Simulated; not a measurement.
# Ir4K2O6, PBE with spin-orbit coupling: a self-consistent calculation at fixed positions

Program: an electronic-structure code (development build), plane waves with its own PAW datasets. The cell is a known structure type with other elements put in, at an estimated volume. It was generated, and needn't be a real material.

## Input

Lengths are in Å, energies in eV and positions fractional. Keys for the starting density, mixing and convergence are left out.

```yaml
crystal:
  lattice:
    - [3.048968, 5.280966, 0.0]
    - [-3.048968, 5.280966, 0.0]
    - [-3.048968, 1.760319, 6.284701]
  atoms:
    - { symbol: Ir, position: [0.0, 0.5, 0.0] }
    - { symbol: Ir, position: [0.5, 0.0, 0.0] }
    - { symbol: Ir, position: [0.5, 0.5, 0.0] }
    - { symbol: Ir, position: [0.0, 0.0, 0.0] }
    - { symbol: K, position: [0.1686, 0.6628, 0.5058] }
    - { symbol: K, position: [0.8314, 0.3372, 0.4942] }
    - { symbol: O, position: [0.1224, 0.7552, 0.8497] }
    - { symbol: O, position: [0.1224, 0.2727, 0.8497] }
    - { symbol: O, position: [0.6049, 0.2727, 0.8497] }
    - { symbol: O, position: [0.8776, 0.2448, 0.1503] }
    - { symbol: O, position: [0.3951, 0.7273, 0.1503] }
    - { symbol: O, position: [0.8776, 0.7273, 0.1503] }
kpoints:
  mp_grid: { grid: [4, 4, 3], shift: [0.0, 0.0, 0.0] }
magnetization:
  noncollinear: true
  spin_orbit: true
scf:
  occupations: { method: fermi_dirac }
hamiltonian:
  pseudopotentials: { kind: paw_fr }
  xc: pbe
basis:
  ecutwfc: 420
```

## Result

- Free energy: -54342.0300 eV per cell, -4528.5025 eV per atom (its zero depends on the PAW datasets)
- Energy extrapolated to zero smearing: -54341.9192 eV per cell
- Valence electrons: 122
- k-points at the start of the run: 17
- Spin: spinor wavefunctions, with every site's spin moment under 0.01 μB

Electrons near each atom are the smooth valence density's integral over a sphere (radii in Å: Ir 1.40, K 1.40, O 0.95). The spheres may overlap, only waves up to 11 Å⁻¹ are summed, and the values aren't ionic charges.

| Atom | Electrons |
|---|---|
| Ir 1 | 16.41 |
| Ir 2 | 16.40 |
| Ir 3 | 16.41 |
| Ir 4 | 16.42 |
| K 5 | 7.86 |
| K 6 | 7.86 |
| O 7 | 5.78 |
| O 8 | 5.78 |
| O 9 | 5.78 |
| O 10 | 5.78 |
| O 11 | 5.78 |
| O 12 | 5.78 |

Long-wave Fourier components of the smooth valence density, as its integral over the cell times exp(-iG·r), in electrons:

| h k l | d, Å | Re | Im |
|---|---|---|---|
| 0 0 1 | 6.285 | 64.0 | 0.00 |
| 0 1 1 | 5.085 | 13.8 | 0.00 |
| 1 0 0 | 5.085 | 13.8 | 0.00 |
| 1 1 0 | 5.085 | 13.8 | 0.00 |
| 0 1 0 | 4.607 | -9.66 | 0.00 |
| 1 0 -1 | 4.607 | -9.66 | 0.00 |
| 1 1 1 | 4.607 | -9.66 | 0.00 |
| 0 1 2 | 3.517 | 4.18 | 0.00 |
| 1 0 1 | 3.517 | 4.18 | 0.00 |
| 1 1 -1 | 3.517 | 4.18 | 0.00 |
| 0 0 2 | 3.142 | 42.2 | 0.00 |
| 0 1 -1 | 3.069 | -2.54 | 0.00 |
| 1 0 -2 | 3.069 | -2.54 | 0.00 |
| 1 1 2 | 3.069 | -2.54 | 0.00 |

This state isn't known to be the ground state.
